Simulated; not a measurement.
# YN, HSE06: a self-consistent calculation at fixed positions

Program: an electronic-structure code (development build), plane waves with its own PAW datasets. The cell is a known structure type with other elements put in, then strained and with its atoms displaced. It was generated, and needn't be a real material.

## Input

Lengths are in Å, energies in eV and positions fractional. Keys for the starting density, mixing and convergence are left out.

```yaml
crystal:
  lattice:
    - [0.002797, 2.363035, 2.364097]
    - [2.364912, 0.00262, 2.364274]
    - [2.364715, 2.363016, 0.002816]
  atoms:
    - { symbol: "Y", position: [0.006923, 0.011081, 0.987537] }
    - { symbol: "N", position: [0.530964, 0.468917, 0.514319] }
kpoints:
  mp_grid: { grid: [4, 4, 4], shift: [0, 0, 0] }
magnetization:
  spin_polarized: false
scf:
  occupations: { method: fermi_dirac }
hamiltonian:
  pseudopotentials: { kind: paw }
  xc: hse06
basis:
  ecutwfc: 420
```

## Result

The hybrid ran on the mesh above. Its free energy and density were then corrected to a 7×7×7 mesh, by adding the change that a PBE run showed between the two meshes.

- Free energy: -4238.3680 eV per cell, -2119.1840 eV per atom (its zero depends on the PAW datasets)
- Valence electrons: 16
- k-points at the start of the run: 36
- Spin: not polarised

Electrons near each atom are the smooth valence density's integral over a sphere (radii in Å: Y 1.40, N 1.02). The spheres may overlap, only waves up to 11 Å⁻¹ are summed, and the values aren't ionic charges.

| Atom | Electrons |
|---|---|
| Y 1 | 9.22 |
| N 2 | 4.99 |

Long-wave Fourier components of the smooth valence density, as its integral over the cell times exp(-iG·r), in electrons:

| h k l | d, Å | Re | Im |
|---|---|---|---|
| 1 1 1 | 2.731 | 1.48 | 0.13 |
| 0 1 0 | 2.727 | 1.51 | -0.97 |
| 1 0 0 | 2.727 | 1.52 | 0.43 |
| 0 0 1 | 2.727 | 1.46 | 0.67 |
| 0 1 1 | 2.363 | 6.64 | 0.34 |
| 1 1 0 | 2.363 | 6.62 | -0.42 |
| 1 0 1 | 2.362 | 6.51 | -0.68 |
| 1 2 1 | 1.672 | 3.14 | -0.04 |
| 1 1 2 | 1.671 | 3.13 | -0.17 |
| 2 1 1 | 1.671 | 3.08 | -0.52 |
| 1 0 -1 | 1.670 | 3.12 | -0.36 |
| 1 -1 0 | 1.670 | 3.04 | -0.47 |
| 0 1 -1 | 1.669 | 3.07 | 0.12 |
| 1 2 2 | 1.426 | 0.20 | -0.05 |

This state isn't known to be the ground state.
